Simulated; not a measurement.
# Pt6Sb6H5Si5Ga5Ca5, r2SCAN: a self-consistent calculation at fixed positions

Program: an electronic-structure code (development build), plane waves with its own PAW datasets. The cell is a stack of two films. It was generated, and needn't be a real material.

## Input

Lengths are in Å, energies in eV and positions fractional. Keys for the starting density, mixing and convergence are left out.

```yaml
crystal:
  lattice:
    - [4.159582, 0.03902, 0.047384]
    - [0.048627, 5.133069, -0.020587]
    - [0.330372, -0.115175, 28.723297]
  atoms:
    - { symbol: Pt, position: [0.671028, 0.894863, 0.066814] }
    - { symbol: Pt, position: [0.184081, 0.887356, 0.199565] }
    - { symbol: Pt, position: [0.679747, 0.872136, 0.335076] }
    - { symbol: Pt, position: [0.686404, 0.379895, 0.066264] }
    - { symbol: Pt, position: [0.181914, 0.379149, 0.200631] }
    - { symbol: Pt, position: [0.674014, 0.386531, 0.332916] }
    - { symbol: Sb, position: [0.184353, 0.129068, 0.111521] }
    - { symbol: Sb, position: [0.683026, 0.137265, 0.244067] }
    - { symbol: Sb, position: [0.182322, 0.130736, 0.379382] }
    - { symbol: Sb, position: [0.175652, 0.635933, 0.022212] }
    - { symbol: Sb, position: [0.67923, 0.633641, 0.154989] }
    - { symbol: Sb, position: [0.175749, 0.63998, 0.289601] }
    - { symbol: H, position: [0.980083, 0.850116, 0.46662] }
    - { symbol: H, position: [0.494388, 0.846608, 0.579968] }
    - { symbol: H, position: [0.992837, 0.854389, 0.694862] }
    - { symbol: H, position: [0.502429, 0.850448, 0.809424] }
    - { symbol: H, position: [0.982017, 0.848552, 0.924544] }
    - { symbol: Si, position: [0.495838, 0.357077, 0.426883] }
    - { symbol: Si, position: [0.996749, 0.358671, 0.541306] }
    - { symbol: Si, position: [0.49707, 0.365007, 0.654619] }
    - { symbol: Si, position: [0.983916, 0.353572, 0.770657] }
    - { symbol: Si, position: [0.500476, 0.353945, 0.886994] }
    - { symbol: Ga, position: [0.998355, 0.484822, 0.464115] }
    - { symbol: Ga, position: [0.495232, 0.486068, 0.578676] }
    - { symbol: Ga, position: [0.989494, 0.477348, 0.69413] }
    - { symbol: Ga, position: [0.483496, 0.490625, 0.808262] }
    - { symbol: Ga, position: [0.001636, 0.483985, 0.925347] }
    - { symbol: Ca, position: [0.48608, 0.928894, 0.502638] }
    - { symbol: Ca, position: [0.990095, 0.928206, 0.619648] }
    - { symbol: Ca, position: [0.490498, 0.927358, 0.731152] }
    - { symbol: Ca, position: [0.98556, 0.924816, 0.848085] }
    - { symbol: Ca, position: [0.500857, 0.930321, 0.963252] }
kpoints:
  mp_grid: { grid: [4, 4, 1], shift: [0.5, 0.0, 0.0] }
magnetization:
  spin_polarized: false
scf:
  occupations: { method: fermi_dirac }
  lower_state_search: "off"
hamiltonian:
  pseudopotentials: { kind: paw }
  xc: r2scan
basis:
  ecutwfc: 500
```

## Result

- Free energy: -145558.4846 eV per cell, -4548.7026 eV per atom (its zero depends on the PAW datasets)
- Energy extrapolated to zero smearing: -145558.3466 eV per cell
- Valence electrons: 338
- k-points at the start of the run: 8
- Spin: not polarised

Electrons near each atom are the smooth valence density's integral over a sphere (radii in Å: Pt 1.40, Sb 1.40, H 0.66, Si 1.40, Ga 1.40, Ca 1.40). The spheres may overlap, only waves up to 11 Å⁻¹ are summed, and the values aren't ionic charges.

| Atom | Electrons |
|---|---|
| Pt 1 | 17.26 |
| Pt 2 | 17.25 |
| Pt 3 | 17.20 |
| Pt 4 | 17.18 |
| Pt 5 | 17.25 |
| Pt 6 | 17.20 |
| Sb 7 | 13.14 |
| Sb 8 | 13.11 |
| Sb 9 | 13.31 |
| Sb 10 | 13.23 |
| Sb 11 | 13.10 |
| Sb 12 | 13.11 |
| H 13 | 0.64 |
| H 14 | 0.67 |
| H 15 | 0.67 |
| H 16 | 0.67 |
| H 17 | 0.68 |
| Si 18 | 3.60 |
| Si 19 | 3.43 |
| Si 20 | 3.46 |
| Si 21 | 3.43 |
| Si 22 | 3.37 |
| Ga 23 | 12.30 |
| Ga 24 | 12.37 |
| Ga 25 | 12.33 |
| Ga 26 | 12.28 |
| Ga 27 | 12.11 |
| Ca 28 | 8.40 |
| Ca 29 | 8.40 |
| Ca 30 | 8.40 |
| Ca 31 | 8.41 |
| Ca 32 | 8.51 |

Long-wave Fourier components of the smooth valence density, as its integral over the cell times exp(-iG·r), in electrons:

| h k l | d, Å | Re | Im |
|---|---|---|---|
| 0 0 1 | 28.717 | 24.1 | -71.0 |
| 0 0 2 | 14.358 | -22.8 | -18.3 |
| 0 0 3 | 9.572 | 11.6 | -7.74 |
| 0 0 4 | 7.179 | -6.83 | -23.7 |
| 0 0 5 | 5.743 | -5.93 | 0.93 |
| 0 1 0 | 5.132 | -25.5 | 4.75 |
| 0 1 -1 | 5.059 | 9.06 | 27.9 |
| 0 1 1 | 5.045 | -4.75 | -3.74 |
| 0 1 -2 | 4.846 | -8.73 | 6.33 |
| 0 1 2 | 4.820 | -0.13 | 4.36 |
| 0 0 6 | 4.786 | 11.0 | -25.1 |
| 0 1 -3 | 4.539 | 10.7 | 12.5 |
| 0 1 3 | 4.508 | -6.86 | 0.52 |
| 0 1 -4 | 4.192 | -15.4 | 15.8 |

This state isn't known to be the ground state.
